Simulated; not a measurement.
# Th2Se6Mn2, a composed functional: a self-consistent calculation at fixed positions

Program: an electronic-structure code (development build), plane waves with its own PAW datasets. The cell is strained, with displaced atoms. It was generated, and needn't be a real material.

## Input

Lengths are in Å, energies in eV and positions fractional. Keys for the starting density, mixing and convergence are left out.

```yaml
crystal:
  lattice:
    - [3.982075, 0.219428, -0.163934]
    - [1.642737, -6.252757, -0.118231]
    - [0.377796, -0.052651, -9.676209]
  atoms:
    - { symbol: Th, position: [0.694303, 0.509127, 0.746339] }
    - { symbol: Th, position: [0.273951, 0.50749, 0.253873] }
    - { symbol: Se, position: [0.052555, 0.840218, 0.730307] }
    - { symbol: Se, position: [0.949063, 0.148662, 0.227379] }
    - { symbol: Mn, position: [0.039986, 0.964715, 0.994053] }
    - { symbol: Mn, position: [0.016658, 0.028934, 0.509554] }
    - { symbol: Se, position: [0.377614, 0.262377, 0.944777] }
    - { symbol: Se, position: [0.654838, 0.748206, 0.432456] }
    - { symbol: Se, position: [0.58794, 0.731352, 0.087606] }
    - { symbol: Se, position: [0.325219, 0.315794, 0.55417] }
kpoints:
  mp_grid: { grid: [5, 3, 2], shift: [0.5, 0.5, 0.0] }
magnetization:
  spin_polarized: false
scf:
  occupations: { method: gaussian, width: 0.1384 }
  lower_state_search: "off"
hamiltonian:
  pseudopotentials: { kind: paw }
  xc: { exchange: { rpw86: 0.46, pbe: 0.54 }, correlation: lyp }
basis:
  ecutwfc: 420
```

## Result

- Free energy: -67252.8471 eV per cell, -6725.2847 eV per atom (its zero depends on the PAW datasets)
- Energy extrapolated to zero smearing: -67252.7625 eV per cell
- Valence electrons: 150
- k-points at the start of the run: 16
- Spin: not polarised

Electrons near each atom are the smooth valence density's integral over a sphere (radii in Å: Th 1.40, Se 1.40, Mn 1.40). The spheres may overlap, only waves up to 11 Å⁻¹ are summed, and the values aren't ionic charges.

| Atom | Electrons |
|---|---|
| Th 1 | 8.51 |
| Th 2 | 8.59 |
| Se 3 | 15.19 |
| Se 4 | 15.07 |
| Mn 5 | 14.21 |
| Mn 6 | 14.18 |
| Se 7 | 15.07 |
| Se 8 | 15.06 |
| Se 9 | 15.25 |
| Se 10 | 15.15 |

Long-wave Fourier components of the smooth valence density, as its integral over the cell times exp(-iG·r), in electrons:

| h k l | d, Å | Re | Im |
|---|---|---|---|
| 0 0 1 | 9.651 | -1.14 | -2.59 |
| 0 1 0 | 6.333 | 16.5 | 3.17 |
| 0 1 1 | 5.339 | 2.68 | -0.65 |
| 0 1 -1 | 5.252 | 4.43 | 1.01 |
| 0 0 2 | 4.826 | 20.7 | -9.55 |
| 1 0 0 | 3.899 | 11.5 | -7.65 |
| 0 1 2 | 3.872 | 17.1 | -5.76 |
| 0 1 -2 | 3.806 | 13.3 | -4.78 |
| 1 0 1 | 3.713 | 6.00 | 1.39 |
| 1 1 0 | 3.662 | 14.0 | -2.06 |
| 1 0 -1 | 3.525 | -17.5 | -5.58 |
| 1 1 1 | 3.519 | -13.9 | 0.56 |
| 1 1 -1 | 3.336 | 24.4 | -4.61 |
| 0 0 3 | 3.217 | -4.31 | 0.22 |

This state isn't known to be the ground state.
